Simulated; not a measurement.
# HfCo, r2SCAN: a self-consistent calculation at fixed positions

Program: an electronic-structure code (development build), plane waves with its own PAW datasets. The cell is a known structure type with other elements put in, at an estimated volume. It was generated, and needn't be a real material.

## Input

Lengths are in Å, energies in eV and positions fractional. Keys for the starting density, mixing and convergence are left out.

```yaml
crystal:
  lattice:
    - [3.130112, 0.0, 0.0]
    - [0.0, 3.130112, 0.0]
    - [0.0, 0.0, 3.130112]
  atoms:
    - { symbol: Hf, position: [0.0, 0.0, 0.0] }
    - { symbol: Co, position: [0.5, 0.5, 0.5] }
kpoints:
  mp_grid: { grid: [6, 6, 6], shift: [0.0, 0.0, 0.0] }
magnetization:
  spin_polarized: false
scf:
  occupations: { method: fermi_dirac, width: 0.0932 }
  lower_state_search: "off"
hamiltonian:
  pseudopotentials: { kind: paw }
  xc: r2scan
basis:
  ecutwfc: 500
```

## Result

- Free energy: -20865.1440 eV per cell, -10432.5720 eV per atom (its zero depends on the PAW datasets)
- Energy extrapolated to zero smearing: -20865.1249 eV per cell
- Valence electrons: 43
- k-points at the start of the run: 20
- Spin: not polarised

Electrons near each atom are the smooth valence density's integral over a sphere (radii in Å: Hf 1.40, Co 1.39). The spheres may overlap, only waves up to 11 Å⁻¹ are summed, and the values aren't ionic charges.

| Atom | Electrons |
|---|---|
| Hf 1 | 24.12 |
| Co 2 | 17.04 |

Long-wave Fourier components of the smooth valence density, as its integral over the cell times exp(-iG·r), in electrons:

| h k l | d, Å | Re | Im |
|---|---|---|---|
| 0 0 1 | 3.130 | 4.92 | 0.00 |
| 0 1 0 | 3.130 | 4.92 | 0.00 |
| 1 0 0 | 3.130 | 4.92 | 0.00 |
| 0 1 1 | 2.213 | 23.9 | 0.00 |
| 0 1 -1 | 2.213 | 23.9 | 0.00 |
| 1 0 1 | 2.213 | 23.9 | 0.00 |
| 1 0 -1 | 2.213 | 23.9 | 0.00 |
| 1 1 0 | 2.213 | 23.9 | 0.00 |
| 1 -1 0 | 2.213 | 23.9 | 0.00 |
| 1 1 1 | 1.807 | 2.08 | 0.00 |
| 1 1 -1 | 1.807 | 2.08 | 0.00 |
| 1 -1 1 | 1.807 | 2.08 | 0.00 |
| 1 -1 -1 | 1.807 | 2.08 | 0.00 |
| 0 0 2 | 1.565 | 15.9 | 0.00 |

This state isn't known to be the ground state.
